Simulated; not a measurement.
# Re6MgN2Be2, PBEsol: a self-consistent calculation at fixed positions

Program: an electronic-structure code (development build), plane waves with its own PAW datasets. The cell is a stack of two films. It was generated, and needn't be a real material.

## Input

Lengths are in Å, energies in eV and positions fractional. Keys for the starting density, mixing and convergence are left out.

```yaml
crystal:
  lattice:
    - [2.900503, 0.022394, -0.059723]
    - [1.430854, -2.458254, -0.009093]
    - [-0.386407, -0.155162, 18.765928]
  atoms:
    - { symbol: Re, position: [0.894293, 0.378277, 0.057443] }
    - { symbol: Re, position: [0.837147, 0.403931, 0.268003] }
    - { symbol: Re, position: [0.852706, 0.398247, 0.50476] }
    - { symbol: Re, position: [0.178155, 0.71216, 0.173109] }
    - { symbol: Re, position: [0.208824, 0.718546, 0.386905] }
    - { symbol: Re, position: [0.143454, 0.782422, 0.607503] }
    - { symbol: Mg, position: [0.507854, 0.450448, 0.936904] }
    - { symbol: "N", position: [0.861376, 0.806828, 0.720197] }
    - { symbol: "N", position: [0.172497, 0.193617, 0.856735] }
    - { symbol: Be, position: [0.854413, 0.814723, 0.82391] }
    - { symbol: Be, position: [0.140394, 0.198521, 0.758219] }
kpoints:
  mp_grid: { grid: [7, 7, 1], shift: [0.0, 0.0, 0.0] }
magnetization:
  spin_polarized: false
scf:
  occupations: { method: fermi_dirac }
  lower_state_search: "off"
hamiltonian:
  pseudopotentials: { kind: paw }
  xc: pbesol
basis:
  ecutwfc: 420
```

## Result

- Free energy: -67272.4661 eV per cell, -6115.6787 eV per atom (its zero depends on the PAW datasets)
- Energy extrapolated to zero smearing: -67272.3452 eV per cell
- Valence electrons: 114
- k-points at the start of the run: 25
- Spin: not polarised

Electrons near each atom are the smooth valence density's integral over a sphere (radii in Å: Re 1.40, Mg 1.40, N 1.02, Be 1.31). The spheres may overlap, only waves up to 11 Å⁻¹ are summed, and the values aren't ionic charges.

| Atom | Electrons |
|---|---|
| Re 1 | 13.74 |
| Re 2 | 14.27 |
| Re 3 | 14.06 |
| Re 4 | 14.32 |
| Re 5 | 13.75 |
| Re 6 | 13.86 |
| Mg 7 | 9.54 |
| N 8 | 4.88 |
| N 9 | 5.08 |
| Be 10 | 3.47 |
| Be 11 | 3.38 |

Long-wave Fourier components of the smooth valence density, as its integral over the cell times exp(-iG·r), in electrons:

| h k l | d, Å | Re | Im |
|---|---|---|---|
| 0 0 1 | 18.752 | -6.21 | -16.6 |
| 0 0 2 | 9.376 | 6.31 | -6.99 |
| 0 0 3 | 6.251 | -2.85 | 8.76 |
| 0 0 4 | 4.688 | -2.14 | -0.63 |
| 0 0 5 | 3.750 | 1.79 | -1.64 |
| 0 0 6 | 3.125 | -8.31 | -7.08 |
| 0 0 7 | 2.679 | -7.97 | -3.15 |
| 1 0 0 | 2.516 | 18.5 | -2.58 |
| 1 0 -1 | 2.508 | -8.52 | 7.74 |
| 1 1 0 | 2.483 | 18.6 | -7.45 |
| 1 0 1 | 2.480 | -7.55 | -3.07 |
| 1 1 -1 | 2.470 | 3.53 | 4.04 |
| 0 1 0 | 2.469 | -20.6 | 4.77 |
| 1 0 -2 | 2.457 | -4.01 | 14.0 |

This state isn't known to be the ground state.
